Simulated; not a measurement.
# Gd3Pd7Te4, a composed functional: a self-consistent calculation at fixed positions

Program: an electronic-structure code (development build), plane waves with its own PAW datasets. The cell is a known structure type with other elements put in, at an estimated volume. It was generated, and needn't be a real material.

## Input

Lengths are in Å, energies in eV and positions fractional. Keys for the starting density, mixing and convergence are left out.

```yaml
crystal:
  lattice:
    - [0.0, 4.300751, 0.0]
    - [8.253053, -2.150375, 0.0]
    - [-2.339785, 2.150375, -8.180879]
  atoms:
    - { symbol: Gd, position: [0.68046, 0.67724, 0.31632] }
    - { symbol: Gd, position: [0.31954, 0.32276, 0.68368] }
    - { symbol: Gd, position: [0.0, 0.0, 0.0] }
    - { symbol: Pd, position: [0.50957, 0.28296, 0.26382] }
    - { symbol: Pd, position: [0.49043, 0.71704, 0.73618] }
    - { symbol: Pd, position: [0.30562, 0.9714, 0.36016] }
    - { symbol: Pd, position: [0.69438, 0.0286, 0.63984] }
    - { symbol: Pd, position: [0.1664, 0.42037, 0.08757] }
    - { symbol: Pd, position: [0.8336, 0.57963, 0.91243] }
    - { symbol: Pd, position: [0.0, 0.5, 0.5] }
    - { symbol: Te, position: [0.34016, 0.74452, 0.0642] }
    - { symbol: Te, position: [0.65984, 0.25548, 0.9358] }
    - { symbol: Te, position: [0.10537, 0.81874, 0.608] }
    - { symbol: Te, position: [0.89463, 0.18126, 0.392] }
kpoints:
  mp_grid: { grid: [5, 3, 3], shift: [0.0, 0.0, 0.5] }
magnetization:
  spin_polarized: false
scf:
  occupations: { method: fermi_dirac }
  lower_state_search: standard
hamiltonian:
  pseudopotentials: { kind: paw }
  xc: { exchange: r2scan, correlation: pbe }
basis:
  ecutwfc: 500
```

## Result

- Free energy: -104899.2103 eV per cell, -7492.8007 eV per atom (its zero depends on the PAW datasets)
- Valence electrons: 244
- Spin: not polarised

Electrons near each atom are the smooth valence density's integral over a sphere (radii in Å: Gd 1.40, Pd 1.40, Te 1.40). The spheres may overlap, only waves up to 11 Å⁻¹ are summed, and the values aren't ionic charges.

| Atom | Electrons |
|---|---|
| Gd 1 | 15.81 |
| Gd 2 | 15.81 |
| Gd 3 | 15.81 |
| Pd 4 | 17.37 |
| Pd 5 | 17.37 |
| Pd 6 | 17.41 |
| Pd 7 | 17.41 |
| Pd 8 | 17.37 |
| Pd 9 | 17.37 |
| Pd 10 | 17.40 |
| Te 11 | 14.35 |
| Te 12 | 14.35 |
| Te 13 | 14.36 |
| Te 14 | 14.36 |

Long-wave Fourier components of the smooth valence density, as its integral over the cell times exp(-iG·r), in electrons:

| h k l | d, Å | Re | Im |
|---|---|---|---|
| 0 0 1 | 8.181 | -5.29 | 0.00 |
| 0 1 0 | 7.935 | -7.10 | 0.00 |
| 0 1 -1 | 6.689 | -1.98 | 0.00 |
| 0 1 1 | 5.045 | -30.3 | 0.00 |
| 0 1 -2 | 4.127 | -10.6 | 0.00 |
| 1 -1 1 | 4.094 | -1.71 | 0.00 |
| 1 0 0 | 4.094 | -1.71 | 0.00 |
| 0 0 2 | 4.090 | 10.5 | 0.00 |
| 0 2 -1 | 4.032 | -6.90 | 0.00 |
| 0 2 0 | 3.967 | -11.1 | 0.00 |
| 1 0 1 | 3.956 | -10.5 | 0.00 |
| 1 -1 0 | 3.956 | -10.5 | 0.00 |
| 1 0 -1 | 3.424 | 6.90 | 0.00 |
| 1 -1 2 | 3.424 | 6.90 | 0.00 |

This state isn't known to be the ground state.
